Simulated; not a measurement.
# La4S8Cu4, PBE: a self-consistent calculation at fixed positions

Program: an electronic-structure code (development build), plane waves with its own PAW datasets. The cell is a known structure type with other elements put in, then strained and with its atoms displaced. It was generated, and needn't be a real material.

## Input

Lengths are in Å, energies in eV and positions fractional. Keys for the starting density, mixing and convergence are left out.

```yaml
crystal:
  lattice:
    - [6.091149, 0.126839, 0.108375]
    - [0.151711, 7.575549, -0.129429]
    - [-0.491624, -0.136726, 7.298768]
  atoms:
    - { symbol: La, position: [0.354858, 0.023177, 0.224026] }
    - { symbol: La, position: [0.640505, 0.536432, 0.30273] }
    - { symbol: La, position: [0.622762, 0.959604, 0.773406] }
    - { symbol: La, position: [0.339667, 0.471371, 0.7381] }
    - { symbol: S, position: [0.142175, 0.415102, 0.282811] }
    - { symbol: S, position: [0.87809, 0.877818, 0.196976] }
    - { symbol: S, position: [0.862705, 0.604705, 0.700341] }
    - { symbol: S, position: [0.149007, 0.094213, 0.757604] }
    - { symbol: Cu, position: [0.081943, 0.649618, 0.062] }
    - { symbol: Cu, position: [0.934705, 0.164297, 0.436847] }
    - { symbol: Cu, position: [0.923987, 0.343107, 0.943205] }
    - { symbol: Cu, position: [0.046175, 0.814297, 0.544662] }
    - { symbol: S, position: [0.599337, 0.279884, 0.016051] }
    - { symbol: S, position: [0.405408, 0.746977, 0.466849] }
    - { symbol: S, position: [0.399093, 0.725874, 0.001735] }
    - { symbol: S, position: [0.581387, 0.244627, 0.505281] }
kpoints:
  mp_grid: { grid: [3, 3, 3], shift: [0.5, 0.0, 0.0] }
magnetization:
  spin_polarized: false
scf:
  occupations: { method: fermi_dirac }
  lower_state_search: "off"
hamiltonian:
  pseudopotentials: { kind: paw }
  xc: pbe
basis:
  ecutwfc: 420
```

## Result

- Free energy: -58737.8751 eV per cell, -3671.1172 eV per atom (its zero depends on the PAW datasets)
- Energy extrapolated to zero smearing: -58737.8716 eV per cell
- Valence electrons: 168
- k-points at the start of the run: 14
- Spin: not polarised

Electrons near each atom are the smooth valence density's integral over a sphere (radii in Å: La 1.40, S 1.32, Cu 1.40). The spheres may overlap, only waves up to 11 Å⁻¹ are summed, and the values aren't ionic charges.

| Atom | Electrons |
|---|---|
| La 1 | 8.18 |
| La 2 | 8.34 |
| La 3 | 8.13 |
| La 4 | 8.22 |
| S 5 | 5.24 |
| S 6 | 5.27 |
| S 7 | 5.29 |
| S 8 | 5.22 |
| Cu 9 | 18.77 |
| Cu 10 | 18.32 |
| Cu 11 | 18.48 |
| Cu 12 | 18.44 |
| S 13 | 5.52 |
| S 14 | 5.62 |
| S 15 | 5.64 |
| S 16 | 5.49 |

Long-wave Fourier components of the smooth valence density, as its integral over the cell times exp(-iG·r), in electrons:

| h k l | d, Å | Re | Im |
|---|---|---|---|
| 0 1 0 | 7.567 | -6.62 | 3.31 |
| 0 0 1 | 7.303 | -1.83 | -3.46 |
| 1 0 0 | 6.081 | 39.9 | -0.97 |
| 0 1 -1 | 5.350 | -27.7 | -1.50 |
| 0 1 1 | 5.165 | -24.6 | -2.14 |
| 1 1 0 | 4.833 | 18.3 | 2.81 |
| 1 0 -1 | 4.788 | -0.27 | -1.40 |
| 1 -1 0 | 4.653 | -23.6 | 0.24 |
| 1 0 1 | 4.566 | -3.42 | -4.16 |
| 1 1 -1 | 4.148 | -20.4 | 2.42 |
| 1 -1 -1 | 3.952 | -27.8 | 2.41 |
| 1 1 1 | 3.922 | -27.7 | -5.72 |
| 1 -1 1 | 3.897 | -33.7 | 3.58 |
| 0 2 0 | 3.784 | -19.4 | -2.61 |

This state isn't known to be the ground state.
